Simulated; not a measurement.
# Nb2P2S2, PBE: a self-consistent calculation at fixed positions

Program: an electronic-structure code (development build), plane waves with its own PAW datasets. The cell is strained, with displaced atoms. It was generated, and needn't be a real material.

## Input

Lengths are in Å, energies in eV and positions fractional. Keys for the starting density, mixing and convergence are left out.

```yaml
crystal:
  lattice:
    - [-0.002045, -0.005152, 4.903031]
    - [3.50454, -0.00513, -0.001488]
    - [1.744429, 6.147504, -2.458737]
  atoms:
    - { symbol: Nb, position: [0.632785, 0.873276, 0.245501] }
    - { symbol: Nb, position: [0.387194, 0.131053, 0.756371] }
    - { symbol: P, position: [0.246999, 0.513085, 0.003414] }
    - { symbol: P, position: [0.762863, 0.525991, 0.001862] }
    - { symbol: S, position: [0.225953, 0.782795, 0.431614] }
    - { symbol: S, position: [0.789405, 0.209163, 0.562151] }
kpoints:
  mp_grid: { grid: [4, 5, 3], shift: [0.0, 0.0, 0.5] }
magnetization:
  spin_polarized: false
scf:
  occupations: { method: cold, width: 0.0961 }
  lower_state_search: "off"
hamiltonian:
  pseudopotentials: { kind: paw }
  xc: pbe
basis:
  ecutwfc: 420
```

## Result

- Free energy: -12424.8512 eV per cell, -2070.8085 eV per atom (its zero depends on the PAW datasets)
- Energy extrapolated to zero smearing: -12424.8488 eV per cell
- Valence electrons: 48
- k-points at the start of the run: 31
- Spin: not polarised

Electrons near each atom are the smooth valence density's integral over a sphere (radii in Å: Nb 1.40, P 1.39, S 1.32). The spheres may overlap, only waves up to 11 Å⁻¹ are summed, and the values aren't ionic charges.

| Atom | Electrons |
|---|---|
| Nb 1 | 11.29 |
| Nb 2 | 11.24 |
| P 3 | 4.70 |
| P 4 | 4.76 |
| S 5 | 5.34 |
| S 6 | 5.35 |

Long-wave Fourier components of the smooth valence density, as its integral over the cell times exp(-iG·r), in electrons:

| h k l | d, Å | Re | Im |
|---|---|---|---|
| 0 0 1 | 6.147 | -0.47 | -0.31 |
| 1 0 -1 | 4.558 | -11.6 | 0.66 |
| 1 0 0 | 4.551 | -11.6 | 0.77 |
| 0 1 0 | 3.373 | 7.50 | 0.46 |
| 0 1 1 | 3.368 | 8.06 | 0.46 |
| 1 0 -2 | 3.148 | 6.21 | -0.19 |
| 1 0 1 | 3.141 | 6.23 | -0.55 |
| 0 0 2 | 3.074 | -6.25 | 0.19 |
| 1 -1 -1 | 2.852 | -7.93 | 0.12 |
| 1 1 0 | 2.850 | -8.14 | 0.88 |
| 0 1 -1 | 2.667 | -13.1 | 0.34 |
| 0 1 2 | 2.660 | -12.0 | 0.43 |
| 1 1 -1 | 2.589 | -3.66 | 0.15 |
| 1 -1 0 | 2.588 | -3.38 | 0.27 |

This state isn't known to be the ground state.
